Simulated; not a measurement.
# Cu2F4, PBE +U with spin-orbit coupling: a self-consistent calculation at fixed positions

Program: an electronic-structure code (development build), plane waves with its own PAW datasets. The cell is a known structure type with other elements put in, at an estimated volume. It was generated, and needn't be a real material.

## Input

Lengths are in Å, energies in eV and positions fractional. Keys for the starting density, mixing and convergence are left out.

```yaml
crystal:
  lattice:
    - [4.75329726, 0.0, 0.0]
    - [0.0, 4.75329726, 0.0]
    - [0.0, 0.0, 3.12458792]
  atoms:
    - { symbol: Cu, position: [0.0, 0.0, 0.0] }
    - { symbol: Cu, position: [0.5, 0.5, 0.5] }
    - { symbol: F, position: [0.304, 0.304, 0.0] }
    - { symbol: F, position: [0.696, 0.696, 0.0] }
    - { symbol: F, position: [0.804, 0.196, 0.5] }
    - { symbol: F, position: [0.196, 0.804, 0.5] }
kpoints:
  mp_grid: { grid: [4, 4, 6], shift: [0.5, 0.5, 0.0] }
magnetization:
  noncollinear: true
  spin_orbit: true
scf:
  occupations: { method: fermi_dirac, width: 0.018 }
hamiltonian:
  pseudopotentials: { kind: paw_fr }
  xc: pbe
  hubbard:
    projectors: all-electron-ortho-atomic
    sites: [{ species: Cu, l: d, u_eff: 6.75 }]
basis:
  ecutwfc: 420
```

## Result

- Free energy: -16478.6672 eV per cell, -2746.4445 eV per atom (its zero depends on the PAW datasets)
- Energy extrapolated to zero smearing: -16478.6643 eV per cell
- Valence electrons: 66
- k-points at the start of the run: 12
- Spin: spinor wavefunctions, with every site's spin moment under 0.01 μB

Electrons near each atom are the smooth valence density's integral over a sphere (radii in Å: Cu 1.40, F 0.96). The spheres may overlap, only waves up to 11 Å⁻¹ are summed, and the values aren't ionic charges.

| Atom | Electrons |
|---|---|
| Cu 1 | 18.65 |
| Cu 2 | 18.65 |
| F 3 | 6.68 |
| F 4 | 6.68 |
| F 5 | 6.68 |
| F 6 | 6.68 |

Eigenvalues of the Hubbard occupation matrices (spin and orbital together):

- Cu 1 3d: 0.72 0.72 0.98 0.98 1.00 1.00 1.00 1.00 1.00 1.00
- Cu 2 3d: 0.72 0.72 0.98 0.98 1.00 1.00 1.00 1.00 1.00 1.00

Long-wave Fourier components of the smooth valence density, as its integral over the cell times exp(-iG·r), in electrons:

| h k l | d, Å | Re | Im |
|---|---|---|---|
| 1 1 0 | 3.361 | 32.6 | 0.00 |
| 1 -1 0 | 3.361 | 32.6 | 0.00 |
| 0 1 1 | 2.611 | 20.4 | 0.00 |
| 0 1 -1 | 2.611 | 20.4 | 0.00 |
| 1 0 1 | 2.611 | 20.4 | 0.00 |
| 1 0 -1 | 2.611 | 20.4 | 0.00 |
| 0 2 0 | 2.377 | 11.2 | 0.00 |
| 2 0 0 | 2.377 | 11.2 | 0.00 |
| 1 1 1 | 2.288 | -16.1 | 0.00 |
| 1 1 -1 | 2.288 | -16.1 | 0.00 |
| 1 -1 1 | 2.288 | 16.1 | 0.00 |
| 1 -1 -1 | 2.288 | 16.1 | 0.00 |
| 1 2 0 | 2.126 | 10.0 | 0.00 |
| 1 -2 0 | 2.126 | -10.0 | 0.00 |

A later search on this cell and these settings reached a state 312 meV per atom lower, so the state above isn't the ground state.
